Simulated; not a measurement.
# LuCo2Ge2, a composed functional: a self-consistent calculation at fixed positions

Program: an electronic-structure code (development build), plane waves with its own PAW datasets. The cell is a known structure type with other elements put in, at an estimated volume. It was generated, and needn't be a real material.

## Input

Lengths are in Å, energies in eV and positions fractional. Keys for the starting density, mixing and convergence are left out.

```yaml
crystal:
  lattice:
    - [0.0, 4.159032, 0.0]
    - [4.159032, 0.0, 0.0]
    - [2.079516, 2.079516, -4.73743]
  atoms:
    - { symbol: Lu, position: [0.0, 0.0, 0.0] }
    - { symbol: Co, position: [0.75, 0.25, 0.5] }
    - { symbol: Co, position: [0.25, 0.75, 0.5] }
    - { symbol: Ge, position: [0.278, 0.278, 0.444] }
    - { symbol: Ge, position: [0.722, 0.722, 0.556] }
kpoints:
  mp_grid: { grid: [5, 5, 4], shift: [0.0, 0.0, 0.0] }
magnetization:
  spin_polarized: false
scf:
  occupations: { method: fermi_dirac, width: 0.0147 }
  lower_state_search: "off"
hamiltonian:
  pseudopotentials: { kind: paw }
  xc: { exchange: r2scan, correlation: pbe }
basis:
  ecutwfc: 500
```

## Result

- Free energy: -33605.0665 eV per cell, -6721.0133 eV per atom (its zero depends on the PAW datasets)
- Energy extrapolated to zero smearing: -33605.0654 eV per cell
- Valence electrons: 87
- k-points at the start of the run: 33
- Spin: not polarised

Electrons near each atom are the smooth valence density's integral over a sphere (radii in Å: Lu 1.40, Co 1.39, Ge 1.40). The spheres may overlap, only waves up to 11 Å⁻¹ are summed, and the values aren't ionic charges.

| Atom | Electrons |
|---|---|
| Lu 1 | 22.82 |
| Co 2 | 17.89 |
| Co 3 | 17.89 |
| Ge 4 | 14.24 |
| Ge 5 | 14.24 |

Long-wave Fourier components of the smooth valence density, as its integral over the cell times exp(-iG·r), in electrons:

| h k l | d, Å | Re | Im |
|---|---|---|---|
| 0 0 1 | 4.737 | -31.3 | 0.00 |
| 0 1 0 | 3.808 | 15.5 | 0.00 |
| 0 1 1 | 3.808 | 15.5 | 0.00 |
| 1 0 0 | 3.808 | 15.5 | 0.00 |
| 1 0 1 | 3.808 | 15.5 | 0.00 |
| 1 1 1 | 2.941 | 10.9 | 0.00 |
| 1 -1 0 | 2.941 | 10.9 | 0.00 |
| 0 1 2 | 2.515 | 23.9 | 0.00 |
| 0 1 -1 | 2.515 | 23.9 | 0.00 |
| 1 0 2 | 2.515 | 23.9 | 0.00 |
| 1 0 -1 | 2.515 | 23.9 | 0.00 |
| 1 1 0 | 2.499 | 21.8 | 0.00 |
| 1 1 2 | 2.499 | 21.8 | 0.00 |
| 1 -1 1 | 2.499 | 21.8 | 0.00 |

This state isn't known to be the ground state.
